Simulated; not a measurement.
# GdNi2, r2SCANh: a self-consistent calculation at fixed positions

Program: an electronic-structure code (development build), plane waves with its own PAW datasets. The cell is a known structure type with other elements put in, at an estimated volume. It was generated, and needn't be a real material.

## Input

Lengths are in Å, energies in eV and positions fractional. Keys for the starting density, mixing and convergence are left out.

```yaml
crystal:
  lattice:
    - [0.0, 2.87891827, 2.87891827]
    - [2.87891827, 0.0, 2.87891827]
    - [2.87891827, 2.87891827, 0.0]
  atoms:
    - { symbol: Gd, position: [0.0, 0.0, 0.0], spin: 7.0 }
    - { symbol: Ni, position: [0.25, 0.25, 0.25], spin: 2.0 }
    - { symbol: Ni, position: [0.75, 0.75, 0.75], spin: 2.0 }
kpoints:
  mp_grid: { grid: [3, 3, 3], shift: [0, 0, 0] }
magnetization:
  spin_polarized: true
scf:
  occupations: { method: fermi_dirac }
hamiltonian:
  pseudopotentials: { kind: paw }
  xc: r2scanh
basis:
  ecutwfc: 500
```

## Result

The hybrid ran on the mesh above. Its free energy and density were then corrected to a 5×5×5 mesh, by adding the change that an r2SCAN run showed between the two meshes.

- Free energy: -21031.2661 eV per cell, -7010.4220 eV per atom (its zero depends on the PAW datasets)
- Valence electrons: 54
- k-points at the start of the run: 4
- Spin: collinear
- Total spin moment of the cell: about 7.2 μB

Electrons near each atom are the smooth valence density's integral over a sphere (radii in Å: Gd 1.40, Ni 1.38). The spheres may overlap, only waves up to 11 Å⁻¹ are summed, and the values aren't ionic charges. The spin moments are the program's own, from other spheres that don't overlap.

| Atom | Electrons | Spin moment, μB |
|---|---|---|
| Gd 1 | 16.27 | 7.00 |
| Ni 2 | 17.83 | 0.01 |
| Ni 3 | 17.83 | 0.01 |

Long-wave Fourier components of the smooth valence density, as its integral over the cell times exp(-iG·r), in electrons:

| h k l | d, Å | Re | Im |
|---|---|---|---|
| 0 1 0 | 3.324 | 11.3 | 0.00 |
| 1 0 0 | 3.324 | 11.3 | 0.00 |
| 0 0 1 | 3.324 | 11.3 | 0.00 |
| 1 1 1 | 3.324 | 11.3 | 0.00 |
| 0 1 1 | 2.879 | -16.7 | 0.00 |
| 1 0 1 | 2.879 | -16.7 | 0.00 |
| 1 1 0 | 2.879 | -16.7 | 0.00 |
| 1 -1 0 | 2.036 | 28.1 | 0.00 |
| 0 1 -1 | 2.036 | 28.1 | 0.00 |
| 1 0 -1 | 2.036 | 28.1 | 0.00 |
| 1 2 1 | 2.036 | 28.1 | 0.00 |
| 2 1 1 | 2.036 | 28.1 | 0.00 |
| 1 1 2 | 2.036 | 28.1 | 0.00 |
| 1 -1 1 | 1.736 | 4.97 | 0.00 |

This state isn't known to be the ground state.
